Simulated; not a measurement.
# O8Fe2H2, BLYP: a self-consistent calculation at fixed positions

Program: an electronic-structure code (development build), plane waves with its own PAW datasets. The cell is a known structure type with other elements put in, at an estimated volume. It was generated, and needn't be a real material.

## Input

Lengths are in Å, energies in eV and positions fractional. Keys for the starting density, mixing and convergence are left out.

```yaml
crystal:
  lattice:
    - [4.23772622, 0.0, 0.0]
    - [0.0, 5.06669786, 0.0]
    - [-0.11252601, 0.0, 4.52312216]
  atoms:
    - { symbol: O, position: [0.23977, 0.11908, 0.59863] }
    - { symbol: O, position: [0.76023, 0.11908, 0.90137] }
    - { symbol: O, position: [0.76023, 0.88092, 0.40137] }
    - { symbol: O, position: [0.23977, 0.88092, 0.09863] }
    - { symbol: O, position: [0.28482, 0.39701, 0.06319] }
    - { symbol: O, position: [0.71518, 0.39701, 0.43681] }
    - { symbol: O, position: [0.71518, 0.60299, 0.93681] }
    - { symbol: O, position: [0.28482, 0.60299, 0.56319] }
    - { symbol: Fe, position: [0.5, 0.67397, 0.25] }
    - { symbol: Fe, position: [0.5, 0.32603, 0.75] }
    - { symbol: H, position: [0.0, 0.17845, 0.25] }
    - { symbol: H, position: [0.0, 0.82155, 0.75] }
kpoints:
  mp_grid: { grid: [4, 4, 4], shift: [0.5, 0.5, 0.0] }
magnetization:
  spin_polarized: false
scf:
  occupations: { method: fermi_dirac, width: 0.0118 }
  lower_state_search: "off"
hamiltonian:
  pseudopotentials: { kind: paw }
  xc: blyp
basis:
  ecutwfc: 420
```

## Result

- Free energy: -13542.9783 eV per cell, -1128.5815 eV per atom (its zero depends on the PAW datasets)
- Energy extrapolated to zero smearing: -13542.9763 eV per cell
- Valence electrons: 82
- k-points at the start of the run: 16
- Spin: not polarised

Electrons near each atom are the smooth valence density's integral over a sphere (radii in Å: O 0.95, Fe 1.40, H 0.66). The spheres may overlap, only waves up to 11 Å⁻¹ are summed, and the values aren't ionic charges.

| Atom | Electrons |
|---|---|
| O 1 | 5.53 |
| O 2 | 5.53 |
| O 3 | 5.53 |
| O 4 | 5.53 |
| O 5 | 5.64 |
| O 6 | 5.64 |
| O 7 | 5.64 |
| O 8 | 5.64 |
| Fe 9 | 19.08 |
| Fe 10 | 19.08 |
| H 11 | 0.33 |
| H 12 | 0.33 |

Long-wave Fourier components of the smooth valence density, as its integral over the cell times exp(-iG·r), in electrons:

| h k l | d, Å | Re | Im |
|---|---|---|---|
| 0 1 0 | 5.067 | -13.5 | 0.00 |
| 1 0 0 | 4.236 | -27.9 | 0.00 |
| 0 1 1 | 3.374 | 23.1 | 0.00 |
| 0 1 -1 | 3.374 | -23.1 | 0.00 |
| 1 1 0 | 3.250 | 15.1 | 0.00 |
| 1 -1 0 | 3.250 | 15.1 | 0.00 |
| 1 1 -1 | 2.663 | 18.1 | 0.00 |
| 1 -1 -1 | 2.663 | -18.1 | 0.00 |
| 1 1 1 | 2.616 | -17.7 | 0.00 |
| 1 -1 1 | 2.616 | 17.7 | 0.00 |
| 0 2 0 | 2.533 | -6.79 | 0.00 |
| 0 0 2 | 2.262 | -4.85 | 0.00 |
| 0 2 1 | 2.210 | -2.49 | 0.00 |
| 0 2 -1 | 2.210 | 2.49 | 0.00 |

This state isn't known to be the ground state.
